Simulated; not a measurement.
# As4Nb5Pd4, PBEsol: a self-consistent calculation at fixed positions

Program: an electronic-structure code (development build), plane waves with its own PAW datasets. The cell is strained, with displaced atoms. It was generated, and needn't be a real material.

## Input

Lengths are in Å, energies in eV and positions fractional. Keys for the starting density, mixing and convergence are left out.

```yaml
crystal:
  lattice:
    - [-0.043918, 0.105182, 3.895776]
    - [5.358252, -5.170811, 1.742245]
    - [5.416669, 5.18531, -1.863391]
  atoms:
    - { symbol: As, position: [0.254701, 0.826664, 0.3204] }
    - { symbol: As, position: [0.047824, 0.690081, 0.812171] }
    - { symbol: As, position: [0.750717, 0.1841, 0.693902] }
    - { symbol: As, position: [0.917874, 0.311557, 0.179103] }
    - { symbol: Nb, position: [0.378954, 0.92267, 0.691714] }
    - { symbol: Nb, position: [0.324655, 0.309229, 0.934377] }
    - { symbol: Nb, position: [0.619925, 0.071078, 0.307529] }
    - { symbol: Nb, position: [0.70066, 0.687247, 0.078249] }
    - { symbol: Pd, position: [0.113153, 0.294677, 0.516545] }
    - { symbol: Pd, position: [0.402576, 0.489979, 0.299011] }
    - { symbol: Pd, position: [0.880578, 0.711914, 0.483568] }
    - { symbol: Pd, position: [0.594575, 0.514884, 0.691784] }
    - { symbol: Nb, position: [0.9988, 0.999313, 0.001794] }
kpoints:
  mp_grid: { grid: [5, 3, 3], shift: [0.0, 0.0, 0.0] }
magnetization:
  spin_polarized: false
scf:
  occupations: { method: fermi_dirac }
  lower_state_search: "off"
hamiltonian:
  pseudopotentials: { kind: paw }
  xc: pbesol
basis:
  ecutwfc: 420
```

## Result

- Free energy: -69362.4849 eV per cell, -5335.5758 eV per atom (its zero depends on the PAW datasets)
- Energy extrapolated to zero smearing: -69362.3683 eV per cell
- Valence electrons: 197
- k-points at the start of the run: 23
- Spin: not polarised

Electrons near each atom are the smooth valence density's integral over a sphere (radii in Å: As 1.40, Nb 1.40, Pd 1.40). The spheres may overlap, only waves up to 11 Å⁻¹ are summed, and the values aren't ionic charges.

| Atom | Electrons |
|---|---|
| As 1 | 14.56 |
| As 2 | 14.48 |
| As 3 | 14.49 |
| As 4 | 14.48 |
| Nb 5 | 11.22 |
| Nb 6 | 11.21 |
| Nb 7 | 11.25 |
| Nb 8 | 11.16 |
| Pd 9 | 17.47 |
| Pd 10 | 17.46 |
| Pd 11 | 17.57 |
| Pd 12 | 17.48 |
| Nb 13 | 11.37 |

Long-wave Fourier components of the smooth valence density, as its integral over the cell times exp(-iG·r), in electrons:

| h k l | d, Å | Re | Im |
|---|---|---|---|
| 0 0 1 | 7.514 | -19.6 | -0.49 |
| 0 1 0 | 7.487 | -16.6 | 0.68 |
| 0 1 1 | 5.386 | 6.89 | -2.51 |
| 0 1 -1 | 5.225 | 6.77 | -2.08 |
| 0 0 2 | 3.757 | -19.5 | -1.73 |
| 0 2 0 | 3.744 | -20.9 | 1.49 |
| 1 0 0 | 3.713 | 8.23 | 2.98 |
| 1 0 -1 | 3.686 | 10.7 | 0.38 |
| 1 1 0 | 3.633 | 10.0 | -0.29 |
| 1 1 -1 | 3.583 | 10.3 | 2.43 |
| 0 1 2 | 3.400 | -10.6 | 2.37 |
| 0 2 1 | 3.392 | 22.5 | -3.47 |
| 0 1 -2 | 3.318 | 23.0 | -3.46 |
| 0 2 -1 | 3.311 | -8.47 | 0.88 |

This state isn't known to be the ground state.
